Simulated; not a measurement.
# B6Ru3Lu2, a composed functional: a self-consistent calculation at fixed positions

Program: an electronic-structure code (development build), plane waves with its own PAW datasets. The cell is a known structure type with other elements put in, then strained and with its atoms displaced. It was generated, and needn't be a real material.

## Input

Lengths are in Å, energies in eV and positions fractional. Keys for the starting density, mixing and convergence are left out.

```yaml
crystal:
  lattice:
    - [3.80026, 4.314252, 0.023717]
    - [3.830056, -4.340611, -0.019854]
    - [-0.001741, -0.017373, -3.480955]
  atoms:
    - { symbol: B, position: [0.395094, 0.079476, 0.543209] }
    - { symbol: B, position: [0.601671, 0.922366, 0.488821] }
    - { symbol: B, position: [0.058834, 0.395731, 0.517802] }
    - { symbol: B, position: [0.948305, 0.623437, 0.499488] }
    - { symbol: Ru, position: [0.995879, 0.99756, 0.483294] }
    - { symbol: B, position: [0.392376, 0.367133, 0.528118] }
    - { symbol: B, position: [0.606884, 0.612117, 0.514943] }
    - { symbol: Ru, position: [0.22953, 0.226784, 0.032764] }
    - { symbol: Ru, position: [0.774276, 0.795765, 0.966317] }
    - { symbol: Lu, position: [0.285871, 0.731725, 0.974804] }
    - { symbol: Lu, position: [0.741061, 0.261301, 0.009075] }
kpoints:
  mp_grid: { grid: [3, 3, 5], shift: [0.0, 0.0, 0.0] }
magnetization:
  spin_polarized: false
scf:
  occupations: { method: tetrahedron }
  lower_state_search: "off"
hamiltonian:
  pseudopotentials: { kind: paw }
  xc: { exchange: { rpw86: 0.22, rpbe: 0.78 }, correlation: pbe }
basis:
  ecutwfc: 420
```

## Result

- Free energy: -48141.6610 eV per cell, -4376.5146 eV per atom (its zero depends on the PAW datasets)
- Valence electrons: 116
- k-points at the start of the run: 23
- Spin: not polarised

Electrons near each atom are the smooth valence density's integral over a sphere (radii in Å: B 1.15, Ru 1.40, Lu 1.40). The spheres may overlap, only waves up to 11 Å⁻¹ are summed, and the values aren't ionic charges.

| Atom | Electrons |
|---|---|
| B 1 | 3.55 |
| B 2 | 3.52 |
| B 3 | 3.38 |
| B 4 | 3.41 |
| Ru 5 | 16.05 |
| B 6 | 3.50 |
| B 7 | 3.27 |
| Ru 8 | 16.00 |
| Ru 9 | 16.08 |
| Lu 10 | 23.18 |
| Lu 11 | 23.20 |

Long-wave Fourier components of the smooth valence density, as its integral over the cell times exp(-iG·r), in electrons:

| h k l | d, Å | Re | Im |
|---|---|---|---|
| 0 1 0 | 5.743 | 12.7 | -0.34 |
| 1 0 0 | 5.704 | 8.31 | 0.68 |
| 1 -1 0 | 4.327 | -2.09 | 5.48 |
| 1 1 0 | 3.815 | 21.9 | 0.15 |
| 0 0 1 | 3.481 | 37.4 | 1.85 |
| 0 1 1 | 2.985 | -14.2 | -1.81 |
| 1 0 -1 | 2.981 | -10.0 | 2.24 |
| 0 1 -1 | 2.969 | 0.14 | 0.36 |
| 1 0 1 | 2.962 | -9.78 | -1.52 |
| 0 2 0 | 2.872 | -38.3 | 1.20 |
| 2 0 0 | 2.852 | -36.6 | 6.26 |
| 1 -1 -1 | 2.726 | -21.9 | 6.64 |
| 1 -2 0 | 2.705 | 22.1 | -0.54 |
| 1 -1 1 | 2.699 | -23.6 | 2.19 |

This state isn't known to be the ground state.
